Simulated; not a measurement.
# Au6Eu3Si6, a composed functional: a self-consistent calculation at fixed positions

Program: an electronic-structure code (development build), plane waves with its own PAW datasets. The cell is a slab in vacuum. It was generated, and needn't be a real material.

## Input

Lengths are in Å, energies in eV and positions fractional. Keys for the starting density, mixing and convergence are left out.

```yaml
crystal:
  lattice:
    - [5.822681, 0.0, 0.0]
    - [1.571795, -4.065568, 0.0]
    - [0.0, 0.0, 28.0932745]
  atoms:
    - { symbol: Au, position: [0.74103, 0.09185, 0.37070094] }
    - { symbol: Au, position: [0.000288, 0.904096, 0.50696533] }
    - { symbol: Au, position: [0.383985, 0.754723, 0.65560826] }
    - { symbol: Au, position: [0.537552, 0.734401, 0.30256352] }
    - { symbol: Au, position: [0.860955, 0.577365, 0.43264735] }
    - { symbol: Au, position: [0.143062, 0.459449, 0.5782509] }
    - { symbol: Eu, position: [0.316926, 0.792747, 0.40011925] }
    - { symbol: Eu, position: [0.566814, 0.654646, 0.55609392] }
    - { symbol: Eu, position: [0.902002, 0.526969, 0.69743648] }
    - { symbol: Si, position: [0.295097, 0.335628, 0.32430075] }
    - { symbol: Si, position: [0.664576, 0.180951, 0.44447017] }
    - { symbol: Si, position: [0.947061, 0.987187, 0.5918399] }
    - { symbol: Si, position: [0.907125, 0.597165, 0.35182528] }
    - { symbol: Si, position: [0.291742, 0.392922, 0.49006502] }
    - { symbol: Si, position: [0.570351, 0.256906, 0.63077935] }
kpoints:
  mp_grid: { grid: [4, 5, 1], shift: [0.5, 0.0, 0.0] }
magnetization:
  spin_polarized: false
scf:
  occupations: { method: fermi_dirac }
  lower_state_search: "off"
hamiltonian:
  pseudopotentials: { kind: paw }
  xc: { exchange: rpw86, correlation: none }
efield:
  axis: 3
  dipole_correction: true
basis:
  ecutwfc: 420
```

## Result

- Free energy: -108548.5610 eV per cell, -7236.5707 eV per atom (its zero depends on the PAW datasets)
- Energy extrapolated to zero smearing: -108547.9963 eV per cell
- Valence electrons: 189
- k-points at the start of the run: 10
- Spin: not polarised

Electrons near each atom are the smooth valence density's integral over a sphere (radii in Å: Au 1.40, Eu 1.40, Si 1.40). The spheres may overlap, only waves up to 11 Å⁻¹ are summed, and the values aren't ionic charges.

| Atom | Electrons |
|---|---|
| Au 1 | 18.45 |
| Au 2 | 18.13 |
| Au 3 | 18.02 |
| Au 4 | 17.84 |
| Au 5 | 18.22 |
| Au 6 | 18.16 |
| Eu 7 | 14.83 |
| Eu 8 | 14.84 |
| Eu 9 | 14.63 |
| Si 10 | 3.38 |
| Si 11 | 4.19 |
| Si 12 | 3.87 |
| Si 13 | 4.40 |
| Si 14 | 3.59 |
| Si 15 | 3.85 |

Long-wave Fourier components of the smooth valence density, as its integral over the cell times exp(-iG·r), in electrons:

| h k l | d, Å | Re | Im |
|---|---|---|---|
| 0 0 1 | 28.093 | -135 | -5.32 |
| 0 0 2 | 14.047 | 27.6 | 6.66 |
| 0 0 3 | 9.364 | 36.6 | -3.37 |
| 0 0 4 | 7.023 | -28.3 | -2.55 |
| 0 0 5 | 5.619 | -1.12 | 9.92 |
| 1 0 0 | 5.431 | 0.27 | 10.2 |
| 1 0 1 | 5.332 | 7.91 | 10.1 |
| 1 0 -1 | 5.332 | -25.3 | -19.8 |
| 1 0 2 | 5.066 | -1.50 | -8.30 |
| 1 0 -2 | 5.066 | 50.0 | 0.91 |
| 1 0 3 | 4.698 | -7.23 | -14.0 |
| 1 0 -3 | 4.698 | -51.4 | 21.0 |
| 0 0 6 | 4.682 | 1.20 | -18.2 |
| 1 0 4 | 4.296 | 10.6 | 23.4 |

This state isn't known to be the ground state.
